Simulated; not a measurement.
# Fe2C2O6, PBE: a self-consistent calculation at fixed positions

Program: an electronic-structure code (development build), plane waves with its own PAW datasets. The cell is strained, with displaced atoms. It was generated, and needn't be a real material.

## Input

Lengths are in Å, energies in eV and positions fractional. Keys for the starting density, mixing and convergence are left out.

```yaml
crystal:
  lattice:
    - [4.765584, 0.000611, -0.202791]
    - [-2.382263, 4.229236, 0.19337]
    - [-2.602415, 1.524652, 5.190266]
  atoms:
    - { symbol: Fe, position: [0.994525, 0.995592, 0.996399] }
    - { symbol: Fe, position: [0.494984, 0.500184, 0.500764] }
    - { symbol: C, position: [0.249945, 0.754801, 0.751548] }
    - { symbol: C, position: [0.761029, 0.258741, 0.249427] }
    - { symbol: O, position: [0.529007, 0.756815, 0.752092] }
    - { symbol: O, position: [0.257628, 0.032748, 0.755614] }
    - { symbol: O, position: [0.960464, 0.473438, 0.745579] }
    - { symbol: O, position: [0.470198, 0.244056, 0.254406] }
    - { symbol: O, position: [0.745098, 0.966691, 0.250951] }
    - { symbol: O, position: [0.023972, 0.52017, 0.249976] }
kpoints:
  mp_grid: { grid: [5, 5, 4], shift: [0.0, 0.0, 0.0] }
magnetization:
  spin_polarized: false
scf:
  occupations: { method: fermi_dirac }
  lower_state_search: "off"
hamiltonian:
  pseudopotentials: { kind: paw }
  xc: pbe
basis:
  ecutwfc: 420
```

## Result

- Free energy: -12861.0645 eV per cell, -1286.1064 eV per atom (its zero depends on the PAW datasets)
- Energy extrapolated to zero smearing: -12860.9936 eV per cell
- Valence electrons: 76
- k-points at the start of the run: 51
- Spin: not polarised

Electrons near each atom are the smooth valence density's integral over a sphere (radii in Å: Fe 1.40, C 1.06, O 0.95). The spheres may overlap, only waves up to 11 Å⁻¹ are summed, and the values aren't ionic charges.

| Atom | Electrons |
|---|---|
| Fe 1 | 15.34 |
| Fe 2 | 15.43 |
| C 3 | 5.24 |
| C 4 | 5.38 |
| O 5 | 5.85 |
| O 6 | 5.83 |
| O 7 | 5.80 |
| O 8 | 5.79 |
| O 9 | 5.78 |
| O 10 | 5.95 |

Long-wave Fourier components of the smooth valence density, as its integral over the cell times exp(-iG·r), in electrons:

| h k l | d, Å | Re | Im |
|---|---|---|---|
| 0 0 1 | 5.041 | -0.03 | 0.36 |
| 1 -1 -1 | 4.092 | -0.49 | -0.53 |
| 0 1 0 | 4.024 | 0.27 | 0.18 |
| 1 0 0 | 3.947 | -0.29 | 0.51 |
| 0 1 1 | 3.761 | 14.2 | 1.00 |
| 1 0 -1 | 3.721 | 14.1 | 0.71 |
| 1 -1 0 | 3.490 | 13.2 | 0.15 |
| 1 -1 -2 | 2.935 | 31.9 | -0.01 |
| 0 1 -1 | 2.757 | 30.8 | 0.05 |
| 1 0 1 | 2.723 | 30.0 | 0.44 |
| 0 0 2 | 2.520 | -5.97 | 0.81 |
| 0 1 2 | 2.513 | -0.14 | 1.54 |
| 1 0 -2 | 2.508 | -0.10 | -0.36 |
| 1 1 0 | 2.427 | 12.3 | 0.20 |

This state isn't known to be the ground state.
